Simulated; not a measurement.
# Se2Ag2Cu2, PBE: a self-consistent calculation at fixed positions

Program: an electronic-structure code (development build), plane waves with its own PAW datasets. The cell is a known structure type with other elements put in, at an estimated volume. It was generated, and needn't be a real material.

## Input

Lengths are in Å, energies in eV and positions fractional. Keys for the starting density, mixing and convergence are left out.

```yaml
crystal:
  lattice:
    - [2.066328, 3.389592, 0.0]
    - [2.066328, -3.389592, 0.0]
    - [0.0, 0.0, -8.132984]
  atoms:
    - { symbol: Se, position: [0.8, 0.2, 0.75] }
    - { symbol: Se, position: [0.2, 0.8, 0.25] }
    - { symbol: Ag, position: [0.0, 0.0, 0.0] }
    - { symbol: Ag, position: [0.0, 0.0, 0.5] }
    - { symbol: Cu, position: [0.46, 0.54, 0.75] }
    - { symbol: Cu, position: [0.54, 0.46, 0.25] }
kpoints:
  mp_grid: { grid: [5, 5, 3], shift: [0.0, 0.0, 0.5] }
magnetization:
  spin_polarized: false
scf:
  occupations: { method: fermi_dirac }
  lower_state_search: "off"
hamiltonian:
  pseudopotentials: { kind: paw }
  xc: pbe
basis:
  ecutwfc: 420
```

## Result

- Free energy: -39369.5387 eV per cell, -6561.5898 eV per atom (its zero depends on the PAW datasets)
- Energy extrapolated to zero smearing: -39369.5344 eV per cell
- Valence electrons: 108
- k-points at the start of the run: 18
- Spin: not polarised

Electrons near each atom are the smooth valence density's integral over a sphere (radii in Å: Se 1.40, Ag 1.40, Cu 1.40). The spheres may overlap, only waves up to 11 Å⁻¹ are summed, and the values aren't ionic charges.

| Atom | Electrons |
|---|---|
| Se 1 | 15.38 |
| Se 2 | 15.38 |
| Ag 3 | 18.10 |
| Ag 4 | 18.10 |
| Cu 5 | 18.75 |
| Cu 6 | 18.75 |

Long-wave Fourier components of the smooth valence density, as the integral over the cell of the density times exp(-iG·r), in electrons:

| h k l | d, Å | Re | Im |
|---|---|---|---|
| 0 0 2 | 4.066 | -28.0 | 0.00 |
| 0 1 0 | 3.529 | 5.25 | 0.00 |
| 1 0 0 | 3.529 | 5.25 | 0.00 |
| 1 -1 0 | 3.390 | 35.3 | 0.00 |
| 0 1 1 | 3.237 | 14.2 | 0.00 |
| 0 1 -1 | 3.237 | -14.2 | 0.00 |
| 1 0 1 | 3.237 | -14.2 | 0.00 |
| 1 0 -1 | 3.237 | 14.2 | 0.00 |
| 1 -1 1 | 3.129 | -27.4 | 0.00 |
| 1 -1 -1 | 3.129 | 27.4 | 0.00 |
| 0 1 2 | 2.665 | 43.4 | 0.00 |
| 0 1 -2 | 2.665 | 43.4 | 0.00 |
| 1 0 2 | 2.665 | 43.4 | 0.00 |
| 1 0 -2 | 2.665 | 43.4 | 0.00 |

This state isn't known to be the ground state.
